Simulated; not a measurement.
# Pt6B2Nd, LDA: a self-consistent calculation at fixed positions

Program: an electronic-structure code (development build), plane waves with its own PAW datasets. The cell is a crystal's, with a point defect. It was generated, and needn't be a real material.

## Input

Lengths are in Å, energies in eV and positions fractional. Keys for the starting density, mixing and convergence are left out.

```yaml
crystal:
  lattice:
    - [4.107897, -0.077146, -5.165071]
    - [-0.099936, 3.943977, -0.018011]
    - [3.980177, -0.122726, 5.064134]
  atoms:
    - { symbol: Pt, position: [0.161848, 0.573582, 0.270041] }
    - { symbol: Pt, position: [0.673896, 0.471551, 0.813641] }
    - { symbol: B, position: [0.427505, 0.527595, 0.092333] }
    - { symbol: B, position: [0.919614, 0.446351, 0.587291] }
    - { symbol: Pt, position: [0.266245, 0.479804, 0.78291] }
    - { symbol: Pt, position: [0.760975, 0.51715, 0.26953] }
    - { symbol: Pt, position: [0.01499, 0.971805, 0.495455] }
    - { symbol: Pt, position: [0.472214, 0.991738, 0.960767] }
    - { symbol: Nd, position: [0.501619, 0.99286, 0.512922] }
kpoints:
  mp_grid: { grid: [3, 5, 3], shift: [0.0, 0.0, 0.5] }
magnetization:
  spin_polarized: false
scf:
  occupations: { method: fermi_dirac }
  lower_state_search: "off"
hamiltonian:
  pseudopotentials: { kind: paw }
  xc: lda
basis:
  ecutwfc: 420
```

## Result

- Free energy: -80912.5711 eV per cell, -8990.2857 eV per atom (its zero depends on the PAW datasets)
- Energy extrapolated to zero smearing: -80912.2393 eV per cell
- Valence electrons: 128
- k-points at the start of the run: 23
- Spin: not polarised

Electrons near each atom are the smooth valence density's integral over a sphere (radii in Å: Pt 1.40, B 1.15, Nd 1.40). The spheres may overlap, only waves up to 11 Å⁻¹ are summed, and the values aren't ionic charges.

| Atom | Electrons |
|---|---|
| Pt 1 | 16.98 |
| Pt 2 | 17.06 |
| B 3 | 3.09 |
| B 4 | 2.87 |
| Pt 5 | 17.24 |
| Pt 6 | 17.12 |
| Pt 7 | 17.17 |
| Pt 8 | 17.30 |
| Nd 9 | 11.59 |

Long-wave Fourier components of the smooth valence density, as its integral over the cell times exp(-iG·r), in electrons:

| h k l | d, Å | Re | Im |
|---|---|---|---|
| 1 0 0 | 6.419 | -10.8 | -3.43 |
| 0 0 1 | 6.263 | -6.33 | 2.95 |
| 1 0 -1 | 5.113 | -30.1 | 18.3 |
| 1 0 1 | 4.039 | -20.2 | -18.4 |
| 0 1 0 | 3.940 | -19.7 | 6.44 |
| 1 -1 0 | 3.409 | -11.5 | -9.02 |
| 0 1 -1 | 3.405 | -22.2 | -6.43 |
| 1 1 0 | 3.309 | -2.62 | -0.05 |
| 0 1 1 | 3.269 | -1.24 | 0.12 |
| 2 0 0 | 3.209 | -3.66 | -11.7 |
| 2 0 -1 | 3.170 | -7.14 | 1.69 |
| 1 1 -1 | 3.136 | -8.90 | -7.34 |
| 0 0 2 | 3.131 | -11.0 | 20.5 |
| 1 0 -2 | 3.113 | -5.05 | 4.78 |

This state isn't known to be the ground state.
